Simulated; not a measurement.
# Ho2Ni8Sn2, PBE: a self-consistent calculation at fixed positions

Program: an electronic-structure code (development build), plane waves with its own PAW datasets. The cell is a known structure type with other elements put in, at an estimated volume. It was generated, and needn't be a real material.

## Input

Lengths are in Å, energies in eV and positions fractional. Keys for the starting density, mixing and convergence are left out.

```yaml
crystal:
  lattice:
    - [3.52214591, 3.52214591, 7.04429181]
    - [-3.52214591, 3.52214591, 0.0]
    - [3.52214591, 3.52214591, 0.0]
  atoms:
    - { symbol: Ho, position: [0.0, 0.0, 0.0], spin: 4.0 }
    - { symbol: Ho, position: [0.5, 0.5, 0.0], spin: 4.0 }
    - { symbol: Ni, position: [0.125, 0.5, 0.625], spin: 2.0 }
    - { symbol: Ni, position: [0.625, 0.0, 0.625], spin: 2.0 }
    - { symbol: Ni, position: [0.375, 0.75, 0.625], spin: 2.0 }
    - { symbol: Ni, position: [0.875, 0.25, 0.625], spin: 2.0 }
    - { symbol: Ni, position: [0.125, 0.5, 0.125], spin: 2.0 }
    - { symbol: Ni, position: [0.625, 0.0, 0.125], spin: 2.0 }
    - { symbol: Ni, position: [0.375, 0.25, 0.625], spin: 2.0 }
    - { symbol: Ni, position: [0.875, 0.75, 0.625], spin: 2.0 }
    - { symbol: Sn, position: [0.25, 0.0, 0.25] }
    - { symbol: Sn, position: [0.75, 0.5, 0.25] }
kpoints:
  mp_grid: { grid: [3, 4, 5], shift: [0.0, 0.0, 0.5] }
magnetization:
  spin_polarized: true
scf:
  occupations: { method: gaussian, width: 0.0682 }
hamiltonian:
  pseudopotentials: { kind: paw }
  xc: pbe
basis:
  ecutwfc: 420
```

## Result

- Free energy: -81408.9166 eV per cell, -6784.0764 eV per atom (its zero depends on the PAW datasets)
- Energy extrapolated to zero smearing: -81408.9026 eV per cell
- Valence electrons: 214
- k-points at the start of the run: 31 (the crystal's symmetry wasn't imposed)
- Spin: collinear

Electrons near each atom are the smooth valence density's integral over a sphere (radii in Å: Ho 1.40, Ni 1.38, Sn 1.40). The spheres may overlap, only waves up to 11 Å⁻¹ are summed, and the values aren't ionic charges. The spin moments are the program's own, from other spheres that don't overlap.

| Atom | Electrons | Spin moment, μB |
|---|---|---|
| Ho 1 | 18.93 | 3.73 |
| Ho 2 | 18.93 | 3.74 |
| Ni 3 | 17.81 | 0.07 |
| Ni 4 | 17.82 | 0.08 |
| Ni 5 | 17.81 | 0.06 |
| Ni 6 | 17.81 | 0.06 |
| Ni 7 | 17.81 | 0.08 |
| Ni 8 | 17.81 | 0.08 |
| Ni 9 | 17.82 | 0.05 |
| Ni 10 | 17.82 | 0.06 |
| Sn 11 | 12.20 | -0.01 |
| Sn 12 | 12.20 | -0.01 |

Long-wave Fourier components of the smooth valence density, as its integral over the cell times exp(-iG·r), in electrons:

| h k l | d, Å | Re | Im |
|---|---|---|---|
| 0 0 1 | 4.067 | -11.2 | 23.2 |
| 1 1 0 | 4.067 | -11.2 | 23.2 |
| 1 -1 0 | 4.067 | -11.2 | 23.2 |
| 2 0 1 | 4.067 | -11.2 | -23.2 |
| 1 1 1 | 3.522 | 11.4 | 0.00 |
| 1 -1 1 | 3.522 | 11.4 | 0.00 |
| 2 0 0 | 3.522 | 11.4 | 0.00 |
| 0 2 0 | 2.490 | 36.8 | 0.00 |
| 2 0 2 | 2.490 | 36.8 | 0.00 |
| 1 1 -1 | 2.490 | 36.9 | 0.00 |
| 1 -1 -1 | 2.490 | 36.8 | 0.00 |
| 3 1 1 | 2.490 | 36.9 | 0.00 |
| 3 -1 1 | 2.490 | 36.8 | 0.00 |
| 0 2 1 | 2.124 | 50.9 | -42.3 |

This state isn't known to be the ground state. An open f shell has many self-consistent states, and a run often ends in a higher one.
